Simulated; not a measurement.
# P2Sr2Ag2, PBE: a self-consistent calculation at fixed positions

Program: an electronic-structure code (development build), plane waves with its own PAW datasets. The cell is strained, with displaced atoms. It was generated, and needn't be a real material.

## Input

Lengths are in Å, energies in eV and positions fractional. Keys for the starting density, mixing and convergence are left out.

```yaml
crystal:
  lattice:
    - [4.493322, 0.001114, -0.002335]
    - [-2.245697, 3.900766, -0.005415]
    - [-0.004359, -0.014189, 8.409504]
  atoms:
    - { symbol: P, position: [0.351179, 0.752235, 0.2324] }
    - { symbol: P, position: [0.652192, 0.315406, 0.732031] }
    - { symbol: Sr, position: [0.992223, 0.019985, 0.022867] }
    - { symbol: Sr, position: [0.939409, 0.00421, 0.494114] }
    - { symbol: Ag, position: [0.369661, 0.68039, 0.781579] }
    - { symbol: Ag, position: [0.721148, 0.398021, 0.279315] }
kpoints:
  mp_grid: { grid: [5, 5, 2], shift: [0.5, 0.0, 0.0] }
magnetization:
  spin_polarized: false
scf:
  occupations: { method: fermi_dirac }
  lower_state_search: "off"
hamiltonian:
  pseudopotentials: { kind: paw }
  xc: pbe
basis:
  ecutwfc: 420
```

## Result

- Free energy: -23784.9592 eV per cell, -3964.1599 eV per atom (its zero depends on the PAW datasets)
- Energy extrapolated to zero smearing: -23784.9578 eV per cell
- Valence electrons: 68
- k-points at the start of the run: 26
- Spin: not polarised

Electrons near each atom are the smooth valence density's integral over a sphere (radii in Å: P 1.39, Sr 1.40, Ag 1.40). The spheres may overlap, only waves up to 11 Å⁻¹ are summed, and the values aren't ionic charges.

| Atom | Electrons |
|---|---|
| P 1 | 4.49 |
| P 2 | 4.40 |
| Sr 3 | 8.03 |
| Sr 4 | 8.04 |
| Ag 5 | 18.11 |
| Ag 6 | 18.16 |

Long-wave Fourier components of the smooth valence density, as the integral over the cell of the density times exp(-iG·r), in electrons:

| h k l | d, Å | Re | Im |
|---|---|---|---|
| 0 0 1 | 8.409 | 0.15 | -1.58 |
| 0 0 2 | 4.205 | -21.8 | 8.67 |
| 0 1 0 | 3.901 | -7.19 | 3.91 |
| 1 0 0 | 3.895 | -4.52 | 6.29 |
| 1 -1 0 | 3.893 | -4.45 | 3.13 |
| 0 1 -1 | 3.544 | 17.0 | 0.87 |
| 1 0 -1 | 3.538 | -20.8 | 1.01 |
| 0 1 1 | 3.534 | -15.1 | 7.28 |
| 1 -1 1 | 3.534 | -21.0 | 4.82 |
| 1 -1 -1 | 3.532 | 21.7 | 3.30 |
| 1 0 1 | 3.531 | 18.6 | -14.6 |
| 0 1 -2 | 2.865 | 24.7 | 2.08 |
| 1 0 -2 | 2.861 | 20.6 | 3.34 |
| 1 -1 2 | 2.858 | 18.8 | -1.52 |

This state isn't known to be the ground state.
